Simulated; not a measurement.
# K3Se4Pd4, a composed functional: a self-consistent calculation at fixed positions

Program: an electronic-structure code (development build), plane waves with its own PAW datasets. The cell is a crystal's, with a point defect. It was generated, and needn't be a real material.

## Input

Lengths are in Å, energies in eV and positions fractional. Keys for the starting density, mixing and convergence are left out.

```yaml
crystal:
  lattice:
    - [3.210007, 4.007902, 6.570148]
    - [3.207882, -4.004053, -0.001304]
    - [3.242897, 4.029955, -6.599554]
  atoms:
    - { symbol: K, position: [0.801733, 0.627609, 0.549673] }
    - { symbol: K, position: [0.19568, 0.384582, 0.445877] }
    - { symbol: K, position: [0.686083, 0.350774, 0.946637] }
    - { symbol: Se, position: [0.009833, 0.227242, 0.769712] }
    - { symbol: Se, position: [0.52785, 0.218439, 0.267939] }
    - { symbol: Se, position: [0.498315, 0.810703, 0.750717] }
    - { symbol: Se, position: [0.980987, 0.789917, 0.229528] }
    - { symbol: Pd, position: [0.006437, 0.021949, 0.007684] }
    - { symbol: Pd, position: [0.501682, 0.019057, 0.498944] }
    - { symbol: Pd, position: [0.24379, 0.010428, 0.752013] }
    - { symbol: Pd, position: [0.753418, 0.992576, 0.247787] }
kpoints:
  mp_grid: { grid: [3, 4, 3], shift: [0.5, 0.5, 0.5] }
magnetization:
  spin_polarized: false
scf:
  occupations: { method: fermi_dirac, width: 0.0136 }
  lower_state_search: "off"
hamiltonian:
  pseudopotentials: { kind: paw }
  xc: { exchange: pbe, correlation: lda }
basis:
  ecutwfc: 420
```

## Result

- Free energy: -54808.7510 eV per cell, -4982.6137 eV per atom (its zero depends on the PAW datasets)
- Energy extrapolated to zero smearing: -54808.7484 eV per cell
- Valence electrons: 163
- k-points at the start of the run: 18
- Spin: not polarised

Electrons near each atom are the smooth valence density's integral over a sphere (radii in Å: K 1.40, Se 1.40, Pd 1.40). The spheres may overlap, only waves up to 11 Å⁻¹ are summed, and the values aren't ionic charges.

| Atom | Electrons |
|---|---|
| K 1 | 7.84 |
| K 2 | 7.82 |
| K 3 | 7.85 |
| Se 4 | 15.10 |
| Se 5 | 15.12 |
| Se 6 | 15.05 |
| Se 7 | 15.19 |
| Pd 8 | 17.22 |
| Pd 9 | 17.22 |
| Pd 10 | 17.16 |
| Pd 11 | 17.32 |

Long-wave Fourier components of the smooth valence density, as its integral over the cell times exp(-iG·r), in electrons:

| h k l | d, Å | Re | Im |
|---|---|---|---|
| 0 0 1 | 8.018 | -4.98 | 1.61 |
| 1 0 0 | 7.972 | 3.15 | 10.2 |
| 1 0 -1 | 6.585 | -0.68 | 7.26 |
| 1 0 1 | 5.031 | 57.7 | 3.40 |
| 0 1 0 | 5.008 | 59.7 | -10.4 |
| 0 1 -1 | 4.620 | 5.15 | -3.28 |
| 1 -1 0 | 4.616 | 2.27 | -4.99 |
| 1 0 -2 | 4.032 | -3.53 | 7.49 |
| 2 0 -1 | 4.015 | 5.99 | -3.31 |
| 1 -1 1 | 4.011 | 6.77 | -4.15 |
| 0 0 2 | 4.009 | -35.0 | 5.75 |
| 1 -1 -1 | 3.990 | 35.5 | 2.39 |
| 2 0 0 | 3.986 | 35.4 | -9.13 |
| 1 1 -1 | 3.983 | -35.4 | -3.82 |

This state isn't known to be the ground state.
